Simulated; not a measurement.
# I2O4Sr2Bi2, r2SCAN: a self-consistent calculation at fixed positions

Program: an electronic-structure code (development build), plane waves with its own PAW datasets. The cell is disordered. It was generated, and needn't be a real material.

## Input

Lengths are in Å, energies in eV and positions fractional. Keys for the starting density, mixing and convergence are left out.

```yaml
crystal:
  lattice:
    - [6.004805, 0.229105, 0.536621]
    - [-0.539941, 6.693686, -0.388672]
    - [1.178759, 0.214589, 6.028]
  atoms:
    - { symbol: I, position: [0.00754, 0.386028, 0.21323] }
    - { symbol: I, position: [0.292881, 0.674955, 0.487298] }
    - { symbol: O, position: [0.874824, 0.817462, 0.800193] }
    - { symbol: O, position: [0.597366, 0.936724, 0.021299] }
    - { symbol: O, position: [0.435826, 0.438861, 0.10806] }
    - { symbol: O, position: [0.53512, 0.707392, 0.758874] }
    - { symbol: Sr, position: [0.811838, 0.276352, 0.762459] }
    - { symbol: Sr, position: [0.842924, 0.855134, 0.344716] }
    - { symbol: Bi, position: [0.388554, 0.154591, 0.385776] }
    - { symbol: Bi, position: [0.255704, 0.056515, 0.897534] }
kpoints:
  mp_grid: { grid: [3, 3, 3], shift: [0.5, 0.0, 0.0] }
magnetization:
  spin_polarized: false
scf:
  occupations: { method: fermi_dirac }
  lower_state_search: "off"
hamiltonian:
  pseudopotentials: { kind: paw }
  xc: r2scan
basis:
  ecutwfc: 500
```

## Result

- Free energy: -49254.7576 eV per cell, -4925.4758 eV per atom (its zero depends on the PAW datasets)
- Energy extrapolated to zero smearing: -49254.6624 eV per cell
- Valence electrons: 108
- k-points at the start of the run: 14
- Spin: not polarised

Electrons near each atom are the smooth valence density's integral over a sphere (radii in Å: I 1.40, O 0.95, Sr 1.40, Bi 1.40). The spheres may overlap, only waves up to 11 Å⁻¹ are summed, and the values aren't ionic charges.

| Atom | Electrons |
|---|---|
| I 1 | 15.14 |
| I 2 | 15.01 |
| O 3 | 5.32 |
| O 4 | 5.38 |
| O 5 | 5.42 |
| O 6 | 5.31 |
| Sr 7 | 7.95 |
| Sr 8 | 7.96 |
| Bi 9 | 12.75 |
| Bi 10 | 12.70 |

Long-wave Fourier components of the smooth valence density, as its integral over the cell times exp(-iG·r), in electrons:

| h k l | d, Å | Re | Im |
|---|---|---|---|
| 0 1 0 | 6.717 | 5.51 | -2.26 |
| 0 0 1 | 5.899 | -2.17 | -8.07 |
| 1 0 0 | 5.788 | -3.58 | -15.1 |
| 1 0 1 | 4.863 | -3.51 | 3.43 |
| 0 1 -1 | 4.489 | 17.4 | -21.8 |
| 1 -1 0 | 4.471 | -4.42 | 6.18 |
| 0 1 1 | 4.378 | -4.82 | -0.08 |
| 1 1 0 | 4.304 | -11.3 | -5.15 |
| 1 -1 1 | 4.042 | 13.0 | 1.47 |
| 1 1 1 | 3.844 | -0.28 | 4.07 |
| 1 0 -1 | 3.655 | 8.77 | 13.5 |
| 0 2 0 | 3.358 | -8.15 | 2.46 |
| 1 -1 -1 | 3.222 | 2.63 | -6.10 |
| 1 1 -1 | 3.199 | -18.5 | -23.0 |

This state isn't known to be the ground state.
